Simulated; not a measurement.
# Cu6S8P2, a composed functional: a self-consistent calculation at fixed positions

Program: an electronic-structure code (development build), plane waves with its own PAW datasets. The cell is a known structure type with other elements put in, at an estimated volume. It was generated, and needn't be a real material.

## Input

Lengths are in Å, energies in eV and positions fractional. Keys for the starting density, mixing and convergence are left out.

```yaml
crystal:
  lattice:
    - [7.247365, 0.0, 0.0]
    - [0.0, 6.499598, 0.0]
    - [0.0, 0.0, 6.165994]
  atoms:
    - { symbol: Cu, position: [0.0, 0.645, 0.1202] }
    - { symbol: Cu, position: [0.5, 0.355, 0.6202] }
    - { symbol: S, position: [0.0, 0.3068, 0.2818] }
    - { symbol: S, position: [0.5, 0.6932, 0.7818] }
    - { symbol: S, position: [0.0, 0.5781, 0.7234] }
    - { symbol: S, position: [0.5, 0.4219, 0.2234] }
    - { symbol: S, position: [0.7193, 0.8426, 0.1926] }
    - { symbol: S, position: [0.7807, 0.1574, 0.6926] }
    - { symbol: S, position: [0.2807, 0.8426, 0.1926] }
    - { symbol: S, position: [0.2193, 0.1574, 0.6926] }
    - { symbol: Cu, position: [0.72864, 0.20168, 0.07035] }
    - { symbol: Cu, position: [0.77136, 0.79832, 0.57035] }
    - { symbol: Cu, position: [0.27136, 0.20168, 0.07035] }
    - { symbol: Cu, position: [0.22864, 0.79832, 0.57035] }
    - { symbol: P, position: [0.0, 0.3052, 0.5958] }
    - { symbol: P, position: [0.5, 0.6948, 0.0958] }
kpoints:
  mp_grid: { grid: [3, 3, 3], shift: [0.0, 0.0, 0.0] }
magnetization:
  spin_polarized: false
scf:
  occupations: { method: fermi_dirac, width: 0.1218 }
  lower_state_search: "off"
hamiltonian:
  pseudopotentials: { kind: paw }
  xc:
    exchange: { pbe: { weight: 1.0, kappa: 0.681, mu: 0.1095 } }
    correlation: lyp
basis:
  ecutwfc: 420
```

## Result

- Free energy: -47972.9252 eV per cell, -2998.3078 eV per atom (its zero depends on the PAW datasets)
- Energy extrapolated to zero smearing: -47972.9246 eV per cell
- Valence electrons: 172
- k-points at the start of the run: 8
- Spin: not polarised

Electrons near each atom are the smooth valence density's integral over a sphere (radii in Å: Cu 1.40, S 1.32, P 1.39). The spheres may overlap, only waves up to 11 Å⁻¹ are summed, and the values aren't ionic charges.

| Atom | Electrons |
|---|---|
| Cu 1 | 18.36 |
| Cu 2 | 18.36 |
| S 3 | 5.67 |
| S 4 | 5.67 |
| S 5 | 5.66 |
| S 6 | 5.66 |
| S 7 | 5.64 |
| S 8 | 5.64 |
| S 9 | 5.64 |
| S 10 | 5.64 |
| Cu 11 | 18.44 |
| Cu 12 | 18.44 |
| Cu 13 | 18.44 |
| Cu 14 | 18.44 |
| P 15 | 6.30 |
| P 16 | 6.30 |

Long-wave Fourier components of the smooth valence density, as its integral over the cell times exp(-iG·r), in electrons:

| h k l | d, Å | Re | Im |
|---|---|---|---|
| 0 1 0 | 6.500 | -4.56 | 0.00 |
| 1 1 0 | 4.839 | 0.00 | 22.5 |
| 1 -1 0 | 4.839 | 0.00 | -22.5 |
| 1 0 1 | 4.696 | 6.89 | -12.5 |
| 1 0 -1 | 4.696 | 6.89 | 12.5 |
| 0 1 1 | 4.473 | -4.51 | -27.8 |
| 0 1 -1 | 4.473 | 4.51 | -27.8 |
| 1 1 1 | 3.807 | -14.0 | 11.2 |
| 1 1 -1 | 3.807 | -14.0 | -11.2 |
| 1 -1 1 | 3.807 | -14.0 | 11.2 |
| 1 -1 -1 | 3.807 | -14.0 | -11.2 |
| 2 0 0 | 3.624 | -23.6 | 0.00 |
| 0 2 0 | 3.250 | -65.7 | 0.00 |
| 2 1 0 | 3.165 | -49.5 | 0.00 |

This state isn't known to be the ground state.
